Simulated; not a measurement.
# SbTh, r2SCAN: a self-consistent calculation at fixed positions

Program: an electronic-structure code (development build), plane waves with its own PAW datasets. The cell is a known structure type with other elements put in, at an estimated volume. It was generated, and needn't be a real material.

## Input

Lengths are in Å, energies in eV and positions fractional. Keys for the starting density, mixing and convergence are left out.

```yaml
crystal:
  lattice:
    - [0.0, 3.240728, 3.240728]
    - [3.240728, 0.0, 3.240728]
    - [3.240728, 3.240728, 0.0]
  atoms:
    - { symbol: Sb, position: [0.0, 0.0, 0.0] }
    - { symbol: Th, position: [0.5, 0.5, 0.5] }
kpoints:
  mp_grid: { grid: [5, 5, 5], shift: [0.0, 0.0, 0.0] }
magnetization:
  spin_polarized: false
scf:
  occupations: { method: fermi_dirac, width: 0.02 }
  lower_state_search: "off"
hamiltonian:
  pseudopotentials: { kind: paw }
  xc: r2scan
basis:
  ecutwfc: 500
```

## Result

- Free energy: -19745.8488 eV per cell, -9872.9244 eV per atom (its zero depends on the PAW datasets)
- Energy extrapolated to zero smearing: -19745.8462 eV per cell
- Valence electrons: 27
- k-points at the start of the run: 10
- Spin: not polarised

Electrons near each atom are the smooth valence density's integral over a sphere (radii in Å: Sb 1.40, Th 1.40). The spheres may overlap, only waves up to 11 Å⁻¹ are summed, and the values aren't ionic charges.

| Atom | Electrons |
|---|---|
| Sb 1 | 13.31 |
| Th 2 | 8.43 |

Long-wave Fourier components of the smooth valence density, as its integral over the cell times exp(-iG·r), in electrons:

| h k l | d, Å | Re | Im |
|---|---|---|---|
| 0 0 1 | 3.742 | 5.08 | 0.00 |
| 0 1 0 | 3.742 | 5.08 | 0.00 |
| 1 0 0 | 3.742 | 5.08 | 0.00 |
| 1 1 1 | 3.742 | 5.08 | 0.00 |
| 0 1 1 | 3.241 | 13.8 | 0.00 |
| 1 0 1 | 3.241 | 13.8 | 0.00 |
| 1 1 0 | 3.241 | 13.8 | 0.00 |
| 0 1 -1 | 2.292 | 8.68 | 0.00 |
| 1 0 -1 | 2.292 | 8.68 | 0.00 |
| 1 1 2 | 2.292 | 8.68 | 0.00 |
| 1 2 1 | 2.292 | 8.68 | 0.00 |
| 1 -1 0 | 2.292 | 8.68 | 0.00 |
| 2 1 1 | 2.292 | 8.68 | 0.00 |
| 1 1 -1 | 1.954 | 4.64 | 0.00 |

This state isn't known to be the ground state.
